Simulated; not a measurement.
# S2CrCu, r2SCANh: a self-consistent calculation at fixed positions

Program: an electronic-structure code (development build), plane waves with its own PAW datasets. The cell is a known structure type with other elements put in, then strained and with its atoms displaced. It was generated, and needn't be a real material.

## Input

Lengths are in Å, energies in eV and positions fractional. Keys for the starting density, mixing and convergence are left out.

```yaml
crystal:
  lattice:
    - [3.645829, 0.049739, 0.047854]
    - [-1.779839, 3.052718, -0.027356]
    - [-1.724212, 0.994014, 6.263446]
  atoms:
    - { symbol: S, position: [0.990967, 0.990143, 0.990265] }
    - { symbol: S, position: [0.063756, 0.821045, 0.360667] }
    - { symbol: Cr, position: [0.703571, 0.205705, 0.199078], spin: 3.0 }
    - { symbol: Cu, position: [0.262588, 0.78773, 0.746918], spin: 1.0 }
kpoints:
  mp_grid: { grid: [4, 4, 2], shift: [0, 0, 0] }
magnetization:
  spin_polarized: true
scf:
  occupations: { method: fermi_dirac }
hamiltonian:
  pseudopotentials: { kind: paw }
  xc: r2scanh
basis:
  ecutwfc: 500
```

## Result

The hybrid ran on the mesh above. Its free energy and density were then corrected to a 6×6×3 mesh, by adding the change that an r2SCAN run showed between the two meshes.

- Free energy: -11824.4190 eV per cell, -2956.1048 eV per atom (its zero depends on the PAW datasets)
- Valence electrons: 45
- k-points at the start of the run: 20
- Spin: collinear
- Total spin moment of the cell: about 3.0 μB

Electrons near each atom are the smooth valence density's integral over a sphere (radii in Å: S 1.32, Cr 1.40, Cu 1.40). The spheres may overlap, only waves up to 11 Å⁻¹ are summed, and the values aren't ionic charges. The spin moments are the program's own, from other spheres that don't overlap.

| Atom | Electrons | Spin moment, μB |
|---|---|---|
| S 1 | 5.58 | -0.09 |
| S 2 | 5.63 | -0.16 |
| Cr 3 | 13.56 | 2.88 |
| Cu 4 | 18.23 | -0.02 |

Long-wave Fourier components of the smooth valence density, as the integral over the cell of the density times exp(-iG·r), in electrons:

| h k l | d, Å | Re | Im |
|---|---|---|---|
| 0 0 1 | 6.287 | 5.33 | 2.34 |
| 0 0 2 | 3.143 | -20.3 | -3.18 |
| 1 0 0 | 3.141 | 1.53 | -6.54 |
| 1 -1 -1 | 3.045 | -0.22 | 7.17 |
| 0 1 0 | 3.038 | 9.89 | 7.77 |
| 1 0 -1 | 2.989 | -22.0 | 4.17 |
| 1 -1 0 | 2.964 | -21.0 | -4.98 |
| 0 1 1 | 2.923 | -18.2 | -4.06 |
| 1 0 1 | 2.660 | 21.1 | 3.42 |
| 0 1 -1 | 2.580 | 21.6 | -4.26 |
| 1 -1 -2 | 2.561 | 20.2 | -3.30 |
| 1 -1 1 | 2.423 | 0.05 | -4.25 |
| 1 0 -2 | 2.403 | -0.47 | 4.04 |
| 0 1 2 | 2.381 | -8.82 | -7.24 |

This state isn't known to be the ground state. The atoms' spin moments are those before the correction to the finer mesh. A hybrid can settle in a wrong state on a partly filled d or f shell, so these values are doubtful.
